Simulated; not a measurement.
# C4La2B4, a composed functional: a self-consistent calculation at fixed positions

Program: an electronic-structure code (development build), plane waves with its own PAW datasets. The cell is disordered. It was generated, and needn't be a real material.

## Input

Lengths are in Å, energies in eV and positions fractional. Keys for the starting density, mixing and convergence are left out.

```yaml
crystal:
  lattice:
    - [5.214193, -0.749742, -0.759655]
    - [0.362509, 4.226798, -1.16169]
    - [0.351917, -0.367293, 5.948152]
  atoms:
    - { symbol: C, position: [0.759401, 0.800477, 0.633546] }
    - { symbol: C, position: [0.007613, 0.823174, 0.263125] }
    - { symbol: C, position: [0.050614, 0.984494, 0.585832] }
    - { symbol: C, position: [0.464992, 0.900773, 0.134975] }
    - { symbol: La, position: [0.2658, 0.413157, 0.424786] }
    - { symbol: La, position: [0.772224, 0.405535, 0.878768] }
    - { symbol: B, position: [0.670633, 0.021301, 0.420827] }
    - { symbol: B, position: [0.74818, 0.504076, 0.338803] }
    - { symbol: B, position: [0.249586, 0.209144, 0.865164] }
    - { symbol: B, position: [0.480311, 0.870154, 0.815473] }
kpoints:
  mp_grid: { grid: [4, 4, 3], shift: [0.5, 0.0, 0.0] }
magnetization:
  spin_polarized: false
scf:
  occupations: { method: methfessel_paxton, width: 0.1393 }
  lower_state_search: "off"
hamiltonian:
  pseudopotentials: { kind: paw }
  xc: { exchange: r2scan, correlation: pbe }
basis:
  ecutwfc: 500
```

## Result

- Free energy: -14149.6582 eV per cell, -1414.9658 eV per atom (its zero depends on the PAW datasets)
- Energy extrapolated to zero smearing: -14149.6591 eV per cell
- Valence electrons: 50
- k-points at the start of the run: 24
- Spin: not polarised

Electrons near each atom are the smooth valence density's integral over a sphere (radii in Å: C 1.06, La 1.40, B 1.15). The spheres may overlap, only waves up to 11 Å⁻¹ are summed, and the values aren't ionic charges.

| Atom | Electrons |
|---|---|
| C 1 | 3.81 |
| C 2 | 3.47 |
| C 3 | 3.68 |
| C 4 | 3.40 |
| La 5 | 8.30 |
| La 6 | 8.37 |
| B 7 | 2.66 |
| B 8 | 2.61 |
| B 9 | 2.55 |
| B 10 | 2.78 |

Long-wave Fourier components of the smooth valence density, as its integral over the cell times exp(-iG·r), in electrons:

| h k l | d, Å | Re | Im |
|---|---|---|---|
| 0 0 1 | 5.640 | -5.19 | 0.99 |
| 1 0 0 | 5.302 | 0.29 | 3.02 |
| 0 1 0 | 4.167 | -1.09 | 0.07 |
| 1 0 -1 | 4.040 | 1.77 | 3.93 |
| 0 1 -1 | 4.022 | -3.10 | -1.54 |
| 1 0 1 | 3.708 | -7.96 | 3.93 |
| 1 -1 0 | 3.348 | 2.52 | -1.30 |
| 1 1 -1 | 3.234 | -5.28 | -9.43 |
| 1 1 0 | 3.209 | -3.05 | -1.00 |
| 1 -1 1 | 3.175 | -7.21 | -3.57 |
| 0 1 1 | 2.933 | 1.25 | -0.74 |
| 0 0 2 | 2.820 | -0.32 | 4.51 |
| 0 1 -2 | 2.785 | -8.81 | 4.72 |
| 1 -1 -1 | 2.652 | -6.80 | -3.82 |

This state isn't known to be the ground state.
